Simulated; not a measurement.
# AgCd2Au, a composed functional: a self-consistent calculation at fixed positions

Program: an electronic-structure code (development build), plane waves with its own PAW datasets. The cell is a slab in vacuum. It was generated, and needn't be a real material.

## Input

Lengths are in Å, energies in eV and positions fractional. Keys for the starting density, mixing and convergence are left out.

```yaml
crystal:
  lattice:
    - [4.774167, 0.0, 0.0]
    - [2.383043, 4.132946, 0.0]
    - [0.0, 0.0, 19.93767203]
  atoms:
    - { symbol: Ag, position: [0.127561, 0.115718, 0.4729809] }
    - { symbol: Cd, position: [0.490072, 0.440753, 0.52959286] }
    - { symbol: Cd, position: [0.769297, 0.796179, 0.42632861] }
    - { symbol: Au, position: [0.799692, 0.789886, 0.57367139] }
kpoints:
  mp_grid: { grid: [4, 4, 1], shift: [0.0, 0.0, 0.0] }
magnetization:
  spin_polarized: false
scf:
  occupations: { method: fermi_dirac, width: 0.0343 }
  lower_state_search: "off"
hamiltonian:
  pseudopotentials: { kind: paw }
  xc: { exchange: r2scan, correlation: pbe }
efield:
  axis: 3
  dipole_correction: true
  amplitude: 0.074
basis:
  ecutwfc: 500
```

## Result

- Free energy: -37298.7687 eV per cell, -9324.6922 eV per atom (its zero depends on the PAW datasets)
- Energy extrapolated to zero smearing: -37298.7631 eV per cell
- Valence electrons: 78
- k-points at the start of the run: 10
- Spin: not polarised

Electrons near each atom are the smooth valence density's integral over a sphere (radii in Å: Ag 1.40, Cd 1.40, Au 1.40). The spheres may overlap, only waves up to 11 Å⁻¹ are summed, and the values aren't ionic charges.

| Atom | Electrons |
|---|---|
| Ag 1 | 17.97 |
| Cd 2 | 18.63 |
| Cd 3 | 18.63 |
| Au 4 | 17.74 |

Long-wave Fourier components of the smooth valence density, as the integral over the cell of the density times exp(-iG·r), in electrons:

| h k l | d, Å | Re | Im |
|---|---|---|---|
| 0 0 1 | 19.938 | -72.5 | 0.03 |
| 0 0 2 | 9.969 | 57.4 | -0.06 |
| 0 0 3 | 6.646 | -36.9 | 0.08 |
| 0 0 4 | 4.984 | 16.0 | -0.17 |
| 1 0 0 | 4.136 | 1.07 | 17.8 |
| 0 1 0 | 4.133 | 4.70 | 13.5 |
| 1 1 0 | 4.132 | -11.9 | 5.70 |
| 1 0 1 | 4.050 | -1.29 | -18.3 |
| 1 0 -1 | 4.050 | 0.29 | -11.2 |
| 0 1 1 | 4.047 | -4.01 | -15.6 |
| 0 1 -1 | 4.047 | -3.76 | -5.59 |
| 1 1 1 | 4.046 | 4.85 | -0.76 |
| 1 1 -1 | 4.046 | 13.6 | -7.80 |
| 0 0 5 | 3.987 | 1.08 | 0.41 |

This state isn't known to be the ground state.
